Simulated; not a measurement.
# Li2Ta2O6, PBE with spin-orbit coupling: a self-consistent calculation at fixed positions

Program: an electronic-structure code (development build), plane waves with its own PAW datasets. The cell is strained, with displaced atoms. It was generated, and needn't be a real material.

## Input

Lengths are in Å, energies in eV and positions fractional. Keys for the starting density, mixing and convergence are left out.

```yaml
crystal:
  lattice:
    - [2.658683, 4.588012, 0.006049]
    - [-2.677394, 4.598815, 0.006209]
    - [0.006094, -3.055967, 4.723721]
  atoms:
    - { symbol: Li, position: [0.272554, 0.2739, 0.847353] }
    - { symbol: Li, position: [0.784971, 0.798166, 0.352887] }
    - { symbol: Ta, position: [0.01487, 0.011657, 0.014735] }
    - { symbol: Ta, position: [0.486696, 0.505849, 0.484019] }
    - { symbol: O, position: [0.14807, 0.339949, 0.207598] }
    - { symbol: O, position: [0.727598, 0.109592, 0.199913] }
    - { symbol: O, position: [0.358623, 0.732147, 0.222968] }
    - { symbol: O, position: [0.276338, 0.851727, 0.70768] }
    - { symbol: O, position: [0.875708, 0.597668, 0.706922] }
    - { symbol: O, position: [0.622224, 0.207668, 0.69348] }
kpoints:
  mp_grid: { grid: [4, 4, 4], shift: [0.0, 0.5, 0.0] }
magnetization:
  noncollinear: true
  spin_orbit: true
scf:
  occupations: { method: fermi_dirac }
hamiltonian:
  pseudopotentials: { kind: paw_fr }
  xc: pbe
basis:
  ecutwfc: 420
```

## Result

- Free energy: -23734.7430 eV per cell, -2373.4743 eV per atom (its zero depends on the PAW datasets)
- Energy extrapolated to zero smearing: -23734.7430 eV per cell
- Valence electrons: 68
- k-points at the start of the run: 32
- Spin: spinor wavefunctions, with every site's spin moment under 0.01 μB

Electrons near each atom are the smooth valence density's integral over a sphere (radii in Å: Li 1.40, Ta 1.40, O 0.95). The spheres may overlap, only waves up to 11 Å⁻¹ are summed, and the values aren't ionic charges.

| Atom | Electrons |
|---|---|
| Li 1 | 3.13 |
| Li 2 | 2.90 |
| Ta 3 | 11.53 |
| Ta 4 | 11.84 |
| O 5 | 5.83 |
| O 6 | 5.73 |
| O 7 | 5.78 |
| O 8 | 5.79 |
| O 9 | 5.68 |
| O 10 | 5.68 |

Long-wave Fourier components of the smooth valence density, as its integral over the cell times exp(-iG·r), in electrons:

| h k l | d, Å | Re | Im |
|---|---|---|---|
| 0 0 1 | 4.728 | -0.86 | -1.78 |
| 0 1 0 | 4.397 | 1.19 | -0.81 |
| 1 0 0 | 4.383 | -1.74 | -2.42 |
| 1 1 -1 | 4.367 | -1.97 | 1.30 |
| 0 1 -1 | 3.870 | 16.9 | -3.56 |
| 1 0 -1 | 3.861 | 17.9 | -3.14 |
| 1 1 0 | 3.860 | 15.0 | 1.85 |
| 0 1 1 | 2.815 | 10.5 | -4.95 |
| 1 0 1 | 2.812 | 10.3 | -3.41 |
| 1 1 -2 | 2.803 | 10.3 | 2.89 |
| 1 -1 0 | 2.668 | 2.04 | 2.33 |
| 1 2 -1 | 2.661 | 2.34 | -2.61 |
| 2 1 -1 | 2.651 | 4.82 | 1.67 |
| 1 1 1 | 2.416 | 0.84 | -2.79 |

This state isn't known to be the ground state.
